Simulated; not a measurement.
# Ir4Tl4, PBE with spin-orbit coupling: a self-consistent calculation at fixed positions

Program: an electronic-structure code (development build), plane waves with its own PAW datasets. The cell is a known structure type with other elements put in, then strained and with its atoms displaced. It was generated, and needn't be a real material.

## Input

Lengths are in Å, energies in eV and positions fractional. Keys for the starting density, mixing and convergence are left out.

```yaml
crystal:
  lattice:
    - [6.742885, 0.032708, -0.020655]
    - [0.029219, 6.079348, -0.030163]
    - [-0.011477, -0.018761, 3.778495]
  atoms:
    - { symbol: Ir, position: [0.193349, 0.005435, 0.30128] }
    - { symbol: Ir, position: [0.815274, 0.009655, 0.716524] }
    - { symbol: Ir, position: [0.680586, 0.484878, 0.726805] }
    - { symbol: Ir, position: [0.306671, 0.509696, 0.299391] }
    - { symbol: Tl, position: [0.609814, 0.191467, 0.214511] }
    - { symbol: Tl, position: [0.413792, 0.791759, 0.751697] }
    - { symbol: Tl, position: [0.071411, 0.300659, 0.716076] }
    - { symbol: Tl, position: [0.937729, 0.706533, 0.271983] }
kpoints:
  mp_grid: { grid: [3, 3, 5], shift: [0.0, 0.5, 0.0] }
magnetization:
  noncollinear: true
  spin_orbit: true
scf:
  occupations: { method: fermi_dirac }
hamiltonian:
  pseudopotentials: { kind: paw_fr }
  xc: pbe
basis:
  ecutwfc: 420
```

## Result

- Free energy: -93781.4871 eV per cell, -11722.6859 eV per atom (its zero depends on the PAW datasets)
- Energy extrapolated to zero smearing: -93781.3876 eV per cell
- Valence electrons: 120
- k-points at the start of the run: 23
- Spin: spinor wavefunctions, with every site's spin moment under 0.01 μB

Electrons near each atom are the smooth valence density's integral over a sphere (radii in Å: Ir 1.40, Tl 1.40). The spheres may overlap, only waves up to 11 Å⁻¹ are summed, and the values aren't ionic charges.

| Atom | Electrons |
|---|---|
| Ir 1 | 16.01 |
| Ir 2 | 16.08 |
| Ir 3 | 15.92 |
| Ir 4 | 15.95 |
| Tl 5 | 11.66 |
| Tl 6 | 11.66 |
| Tl 7 | 11.72 |
| Tl 8 | 11.61 |

Long-wave Fourier components of the smooth valence density, as its integral over the cell times exp(-iG·r), in electrons:

| h k l | d, Å | Re | Im |
|---|---|---|---|
| 1 0 0 | 6.743 | 1.85 | -0.01 |
| 0 1 0 | 6.079 | 0.46 | -1.41 |
| 1 1 0 | 4.537 | 15.5 | 0.46 |
| 1 -1 0 | 4.494 | 5.04 | 2.31 |
| 0 0 1 | 3.778 | -12.8 | 0.93 |
| 2 0 0 | 3.371 | -16.0 | -1.76 |
| 1 0 -1 | 3.305 | 20.0 | 5.56 |
| 1 0 1 | 3.288 | -28.0 | 2.81 |
| 0 1 -1 | 3.223 | -1.45 | 0.27 |
| 0 1 1 | 3.195 | 2.55 | -1.75 |
| 0 2 0 | 3.039 | 17.2 | -1.93 |
| 2 1 0 | 2.960 | -24.2 | 4.67 |
| 2 -1 0 | 2.936 | 20.5 | -1.89 |
| 1 1 -1 | 2.920 | -23.8 | -0.60 |

This state isn't known to be the ground state.
